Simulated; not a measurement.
# Se8La4Cu4, LDA: a self-consistent calculation at fixed positions

Program: an electronic-structure code (development build), plane waves with its own PAW datasets. The cell is strained, with displaced atoms. It was generated, and needn't be a real material.

## Input

Lengths are in Å, energies in eV and positions fractional. Keys for the starting density, mixing and convergence are left out.

```yaml
crystal:
  lattice:
    - [6.60382, -0.010686, 0.021247]
    - [-0.01189, 7.337799, 0.004031]
    - [-0.897983, 0.005287, 6.873378]
  atoms:
    - { symbol: Se, position: [0.59314, 0.275802, 0.011178] }
    - { symbol: Se, position: [0.415942, 0.774542, 0.502939] }
    - { symbol: Se, position: [0.406806, 0.72215, 0.996353] }
    - { symbol: Se, position: [0.582789, 0.233079, 0.49968] }
    - { symbol: La, position: [0.307193, 0.057163, 0.207903] }
    - { symbol: La, position: [0.691708, 0.555873, 0.300687] }
    - { symbol: La, position: [0.686556, 0.95883, 0.804867] }
    - { symbol: La, position: [0.304906, 0.447461, 0.705843] }
    - { symbol: Se, position: [0.088459, 0.387873, 0.279105] }
    - { symbol: Se, position: [0.908988, 0.887961, 0.225915] }
    - { symbol: Se, position: [0.911455, 0.614695, 0.726269] }
    - { symbol: Se, position: [0.090469, 0.104107, 0.770415] }
    - { symbol: Cu, position: [0.07255, 0.665164, 0.048719] }
    - { symbol: Cu, position: [0.933856, 0.148743, 0.445616] }
    - { symbol: Cu, position: [0.923493, 0.337849, 0.953116] }
    - { symbol: Cu, position: [0.075693, 0.842316, 0.558992] }
kpoints:
  mp_grid: { grid: [3, 3, 3], shift: [0.5, 0.0, 0.0] }
magnetization:
  spin_polarized: false
scf:
  occupations: { method: fermi_dirac, width: 0.0764 }
  lower_state_search: "off"
hamiltonian:
  pseudopotentials: { kind: paw }
  xc: lda
basis:
  ecutwfc: 420
```

## Result

- Free energy: -93614.6091 eV per cell, -5850.9131 eV per atom (its zero depends on the PAW datasets)
- Energy extrapolated to zero smearing: -93614.6091 eV per cell
- Valence electrons: 248
- k-points at the start of the run: 14
- Spin: not polarised

Electrons near each atom are the smooth valence density's integral over a sphere (radii in Å: Se 1.40, La 1.40, Cu 1.40). The spheres may overlap, only waves up to 11 Å⁻¹ are summed, and the values aren't ionic charges.

| Atom | Electrons |
|---|---|
| Se 1 | 15.31 |
| Se 2 | 15.25 |
| Se 3 | 15.29 |
| Se 4 | 15.26 |
| La 5 | 8.27 |
| La 6 | 8.28 |
| La 7 | 8.26 |
| La 8 | 8.27 |
| Se 9 | 15.25 |
| Se 10 | 15.27 |
| Se 11 | 15.25 |
| Se 12 | 15.26 |
| Cu 13 | 18.80 |
| Cu 14 | 18.79 |
| Cu 15 | 18.75 |
| Cu 16 | 18.82 |

Long-wave Fourier components of the smooth valence density, as the integral over the cell of the density times exp(-iG·r), in electrons:

| h k l | d, Å | Re | Im |
|---|---|---|---|
| 0 1 0 | 7.338 | 1.63 | 0.72 |
| 0 0 1 | 6.876 | -0.06 | -0.14 |
| 1 0 0 | 6.551 | 51.3 | -0.82 |
| 1 0 -1 | 5.074 | -1.57 | 1.48 |
| 0 1 1 | 5.020 | -31.6 | 0.80 |
| 0 1 -1 | 5.015 | -25.8 | -0.40 |
| 1 -1 0 | 4.894 | -23.9 | -1.91 |
| 1 1 0 | 4.879 | 29.1 | 0.56 |
| 1 0 1 | 4.469 | 2.28 | 2.27 |
| 1 -1 -1 | 4.180 | -29.3 | 1.32 |
| 1 1 -1 | 4.167 | -22.6 | 0.30 |
| 1 -1 1 | 3.819 | -16.8 | -0.87 |
| 1 1 1 | 3.815 | -12.3 | 2.36 |
| 0 2 0 | 3.669 | -46.8 | -0.37 |

This state isn't known to be the ground state.
